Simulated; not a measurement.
# O2HgCs2, PBE0: a self-consistent calculation at fixed positions

Program: an electronic-structure code (development build), plane waves with its own PAW datasets. The cell is strained, with displaced atoms. It was generated, and needn't be a real material.

## Input

Lengths are in Å, energies in eV and positions fractional. Keys for the starting density, mixing and convergence are left out.

```yaml
crystal:
  lattice:
    - [-0.007259, 4.359984, 0.169529]
    - [4.293687, -0.007259, 0.053982]
    - [2.053182, 1.893619, -7.274339]
  atoms:
    - { symbol: O, position: [0.10839, 0.141396, 0.70488] }
    - { symbol: O, position: [0.867648, 0.890397, 0.284937] }
    - { symbol: Hg, position: [0.018225, 0.001896, 0.967409] }
    - { symbol: Cs, position: [0.342408, 0.298006, 0.318185] }
    - { symbol: Cs, position: [0.61333, 0.63089, 0.701765] }
kpoints:
  mp_grid: { grid: [3, 3, 1], shift: [0, 0, 0] }
magnetization:
  spin_polarized: false
scf:
  occupations: { method: fermi_dirac, width: 0.0767 }
hamiltonian:
  pseudopotentials: { kind: paw }
  xc: pbe0
basis:
  ecutwfc: 420
```

## Result

The hybrid ran on the mesh above. Its free energy and density were then corrected to a 4×4×3 mesh, by adding the change that a PBE run showed between the two meshes.

- Free energy: -26296.5079 eV per cell, -5259.3016 eV per atom (its zero depends on the PAW datasets)
- Valence electrons: 50
- k-points at the start of the run: 5
- Spin: not polarised

Electrons near each atom are the smooth valence density's integral over a sphere (radii in Å: O 0.95, Hg 1.40, Cs 1.40). The spheres may overlap, only waves up to 11 Å⁻¹ are summed, and the values aren't ionic charges.

| Atom | Electrons |
|---|---|
| O 1 | 5.62 |
| O 2 | 5.46 |
| Hg 3 | 18.70 |
| Cs 4 | 6.72 |
| Cs 5 | 6.71 |

Long-wave Fourier components of the smooth valence density, as the integral over the cell of the density times exp(-iG·r), in electrons:

| h k l | d, Å | Re | Im |
|---|---|---|---|
| 0 0 1 | 7.368 | 9.63 | 3.80 |
| 1 0 0 | 4.263 | 16.7 | -2.11 |
| 0 1 0 | 4.149 | 18.1 | -2.02 |
| 0 1 1 | 4.094 | 14.4 | 1.60 |
| 1 0 1 | 4.088 | 15.8 | 1.59 |
| 0 0 2 | 3.684 | -2.34 | 5.92 |
| 1 0 -1 | 3.389 | 11.5 | -3.21 |
| 0 1 -1 | 3.273 | 11.5 | 0.20 |
| 0 1 2 | 3.193 | 9.37 | 5.95 |
| 1 0 2 | 3.139 | 9.89 | 2.53 |
| 1 -1 0 | 3.063 | 27.8 | -0.23 |
| 1 1 1 | 3.048 | 27.3 | 2.87 |
| 1 1 0 | 2.891 | 10.6 | -2.17 |
| 1 -1 -1 | 2.865 | 8.64 | -3.89 |

This state isn't known to be the ground state.
